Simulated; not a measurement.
# Re10B4Si2, r2SCAN: a self-consistent calculation at fixed positions

Program: an electronic-structure code (development build), plane waves with its own PAW datasets. The cell is a known structure type with other elements put in, at an estimated volume. It was generated, and needn't be a real material.

## Input

Lengths are in Å, energies in eV and positions fractional. Keys for the starting density, mixing and convergence are left out.

```yaml
crystal:
  lattice:
    - [0.0, 5.851608, 0.0]
    - [5.851608, 0.0, 0.0]
    - [2.925804, 2.925804, -5.378903]
  atoms:
    - { symbol: Re, position: [0.8041, 0.3041, 0.7224] }
    - { symbol: Re, position: [0.3041, 0.4735, 0.7224] }
    - { symbol: Re, position: [0.4735, 0.9735, 0.7224] }
    - { symbol: Re, position: [0.9735, 0.8041, 0.7224] }
    - { symbol: Re, position: [0.6959, 0.5265, 0.2776] }
    - { symbol: Re, position: [0.1959, 0.6959, 0.2776] }
    - { symbol: Re, position: [0.0265, 0.1959, 0.2776] }
    - { symbol: Re, position: [0.5265, 0.0265, 0.2776] }
    - { symbol: Re, position: [0.0, 0.0, 0.0] }
    - { symbol: Re, position: [0.5, 0.5, 0.0] }
    - { symbol: B, position: [0.875, 0.375, 0.0] }
    - { symbol: B, position: [0.375, 0.125, 0.0] }
    - { symbol: B, position: [0.125, 0.625, 0.0] }
    - { symbol: B, position: [0.625, 0.875, 0.0] }
    - { symbol: Si, position: [0.25, 0.25, 0.5] }
    - { symbol: Si, position: [0.75, 0.75, 0.5] }
kpoints:
  mp_grid: { grid: [4, 4, 4], shift: [0.0, 0.0, 0.5] }
magnetization:
  spin_polarized: false
scf:
  occupations: { method: fermi_dirac }
  lower_state_search: "off"
hamiltonian:
  pseudopotentials: { kind: paw }
  xc: r2scan
basis:
  ecutwfc: 500
```

## Result

- Free energy: -110713.2873 eV per cell, -6919.5805 eV per atom (its zero depends on the PAW datasets)
- Energy extrapolated to zero smearing: -110713.1117 eV per cell
- Valence electrons: 170
- k-points at the start of the run: 11
- Spin: not polarised

Electrons near each atom are the smooth valence density's integral over a sphere (radii in Å: Re 1.40, B 1.15, Si 1.40). The spheres may overlap, only waves up to 11 Å⁻¹ are summed, and the values aren't ionic charges.

| Atom | Electrons |
|---|---|
| Re 1 | 14.13 |
| Re 2 | 14.13 |
| Re 3 | 14.13 |
| Re 4 | 14.13 |
| Re 5 | 14.13 |
| Re 6 | 14.13 |
| Re 7 | 14.13 |
| Re 8 | 14.13 |
| Re 9 | 14.42 |
| Re 10 | 14.42 |
| B 11 | 3.41 |
| B 12 | 3.41 |
| B 13 | 3.41 |
| B 14 | 3.41 |
| Si 15 | 4.57 |
| Si 16 | 4.57 |

Long-wave Fourier components of the smooth valence density, as its integral over the cell times exp(-iG·r), in electrons:

| h k l | d, Å | Re | Im |
|---|---|---|---|
| 0 0 1 | 5.379 | 11.5 | 0.00 |
| 1 1 1 | 4.138 | -0.42 | 0.00 |
| 1 -1 0 | 4.138 | -0.42 | 0.00 |
| 1 1 0 | 3.280 | 15.4 | 0.00 |
| 1 1 2 | 3.280 | 15.4 | 0.00 |
| 1 -1 1 | 3.280 | 15.4 | 0.00 |
| 1 -1 -1 | 3.280 | 15.4 | 0.00 |
| 0 2 1 | 2.926 | -13.0 | 0.00 |
| 2 0 1 | 2.926 | -13.0 | 0.00 |
| 0 0 2 | 2.689 | -34.2 | 0.00 |
| 0 2 0 | 2.570 | 17.0 | 0.00 |
| 0 2 2 | 2.570 | 17.0 | 0.00 |
| 2 0 0 | 2.570 | 17.0 | 0.00 |
| 2 0 2 | 2.570 | 17.0 | 0.00 |

This state isn't known to be the ground state.
